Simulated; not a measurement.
# S4SbCu3, r2SCAN: a self-consistent calculation at fixed positions

Program: an electronic-structure code (development build), plane waves with its own PAW datasets. The cell matches entry 8104122 of the Crystallography Open Database, at 1.005 times its volume per atom.

## Input

Lengths are in Å, energies in eV and positions fractional. Keys for the starting density, mixing and convergence are left out.

```yaml
crystal:
  lattice:
    - [-2.69992217, 2.69992217, 5.39037901]
    - [2.69992217, -2.69992217, 5.39037901]
    - [2.69992217, 2.69992217, -5.39037901]
  atoms:
    - { symbol: S, position: [0.61685, 0.61685, 0.49154] }
    - { symbol: S, position: [0.38315, 0.87469, 0.0] }
    - { symbol: S, position: [0.12531, 0.12531, 0.50846] }
    - { symbol: S, position: [0.87469, 0.38315, 0.0] }
    - { symbol: Sb, position: [0.0, 0.0, 0.0] }
    - { symbol: Cu, position: [0.25, 0.75, 0.5] }
    - { symbol: Cu, position: [0.75, 0.25, 0.5] }
    - { symbol: Cu, position: [0.5, 0.5, 0.0] }
kpoints:
  mp_grid: { grid: [4, 4, 5], shift: [0.0, 0.0, 0.0] }
magnetization:
  spin_polarized: true
scf:
  occupations: { method: tetrahedron }
hamiltonian:
  pseudopotentials: { kind: paw }
  xc: r2scan
basis:
  ecutwfc: 500
```

## Result

- Free energy: -30018.5163 eV per cell, -3752.3145 eV per atom (its zero depends on the PAW datasets)
- Valence electrons: 96
- k-points at the start of the run: 27
- Spin: collinear, with every site's spin moment under 0.01 μB

Electrons near each atom are the smooth valence density's integral over a sphere (radii in Å: S 1.32, Sb 1.40, Cu 1.40). The spheres may overlap, only waves up to 11 Å⁻¹ are summed, and the values aren't ionic charges.

| Atom | Electrons |
|---|---|
| S 1 | 5.47 |
| S 2 | 5.47 |
| S 3 | 5.47 |
| S 4 | 5.47 |
| Sb 5 | 13.24 |
| Cu 6 | 18.75 |
| Cu 7 | 18.75 |
| Cu 8 | 18.67 |

Long-wave Fourier components of the smooth valence density, as its integral over the cell times exp(-iG·r), in electrons:

| h k l | d, Å | Re | Im |
|---|---|---|---|
| 1 1 -1 | 5.390 | -6.01 | 0.00 |
| 0 1 0 | 4.828 | -5.61 | 0.00 |
| 0 1 -1 | 4.828 | -5.61 | 0.00 |
| 1 0 0 | 4.828 | -5.61 | 0.00 |
| 1 0 -1 | 4.828 | -5.61 | 0.00 |
| 0 0 1 | 3.818 | -5.71 | 0.00 |
| 1 -1 0 | 3.818 | -5.71 | 0.00 |
| 0 2 -1 | 3.116 | 53.5 | 11.1 |
| 1 1 0 | 3.116 | 53.5 | -11.1 |
| 1 1 -2 | 3.116 | 53.5 | -11.1 |
| 2 0 -1 | 3.116 | 53.5 | 11.1 |
| 1 2 -2 | 2.992 | -5.73 | 0.00 |
| 1 2 -1 | 2.992 | -5.73 | 0.00 |
| 2 1 -2 | 2.992 | -5.73 | 0.00 |

This state isn't known to be the ground state.
